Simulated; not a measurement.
# Ba2O6MnW, r2SCAN: a self-consistent calculation at fixed positions

Program: an electronic-structure code (development build), plane waves with its own PAW datasets. The cell is strained, with displaced atoms. It was generated, and needn't be a real material.

## Input

Lengths are in Å, energies in eV and positions fractional. Keys for the starting density, mixing and convergence are left out.

```yaml
crystal:
  lattice:
    - [0.07627, 4.069258, 4.080318]
    - [4.193027, -0.002717, 4.159305]
    - [4.122946, 4.078163, 0.067365]
  atoms:
    - { symbol: Ba, position: [0.245954, 0.24856, 0.243967] }
    - { symbol: Ba, position: [0.729157, 0.765461, 0.748741] }
    - { symbol: O, position: [0.673852, 0.296681, 0.247577] }
    - { symbol: O, position: [0.232649, 0.735081, 0.260663] }
    - { symbol: O, position: [0.263136, 0.731519, 0.749352] }
    - { symbol: O, position: [0.771051, 0.212573, 0.767396] }
    - { symbol: O, position: [0.224235, 0.254505, 0.70964] }
    - { symbol: O, position: [0.754097, 0.781065, 0.237964] }
    - { symbol: Mn, position: [0.017519, 0.034019, 0.957967] }
    - { symbol: W, position: [0.506447, 0.479245, 0.555463] }
kpoints:
  mp_grid: { grid: [4, 4, 4], shift: [0.5, 0.5, 0.5] }
magnetization:
  spin_polarized: false
scf:
  occupations: { method: fermi_dirac }
  lower_state_search: "off"
hamiltonian:
  pseudopotentials: { kind: paw }
  xc: r2scan
basis:
  ecutwfc: 500
```

## Result

- Free energy: -29647.5007 eV per cell, -2964.7501 eV per atom (its zero depends on the PAW datasets)
- Energy extrapolated to zero smearing: -29647.4161 eV per cell
- Valence electrons: 85
- k-points at the start of the run: 32
- Spin: not polarised

Electrons near each atom are the smooth valence density's integral over a sphere (radii in Å: Ba 1.40, O 0.95, Mn 1.40, W 1.40). The spheres may overlap, only waves up to 11 Å⁻¹ are summed, and the values aren't ionic charges.

| Atom | Electrons |
|---|---|
| Ba 1 | 7.41 |
| Ba 2 | 7.40 |
| O 3 | 5.64 |
| O 4 | 5.61 |
| O 5 | 5.77 |
| O 6 | 5.79 |
| O 7 | 5.76 |
| O 8 | 5.61 |
| Mn 9 | 15.39 |
| W 10 | 12.64 |

Long-wave Fourier components of the smooth valence density, as the integral over the cell of the density times exp(-iG·r), in electrons:

| h k l | d, Å | Re | Im |
|---|---|---|---|
| 0 1 0 | 4.784 | 2.20 | -3.69 |
| 1 1 1 | 4.780 | 6.95 | 2.20 |
| 0 0 1 | 4.677 | 2.04 | 6.24 |
| 1 0 0 | 4.663 | 0.99 | -1.53 |
| 0 1 1 | 4.118 | 20.9 | 0.93 |
| 1 1 0 | 4.084 | 20.3 | -0.15 |
| 1 0 1 | 4.075 | 19.2 | 2.64 |
| 1 2 1 | 2.953 | 14.8 | -1.94 |
| 1 1 2 | 2.899 | 12.3 | 0.01 |
| 1 -1 0 | 2.894 | 15.8 | 1.52 |
| 0 1 -1 | 2.889 | 12.9 | -2.54 |
| 2 1 1 | 2.881 | 13.8 | -2.35 |
| 1 0 -1 | 2.849 | 13.5 | -1.34 |
| 1 2 2 | 2.504 | 8.79 | 3.27 |

This state isn't known to be the ground state. Spin polarisation was switched off, and a magnetic state may lie much lower.
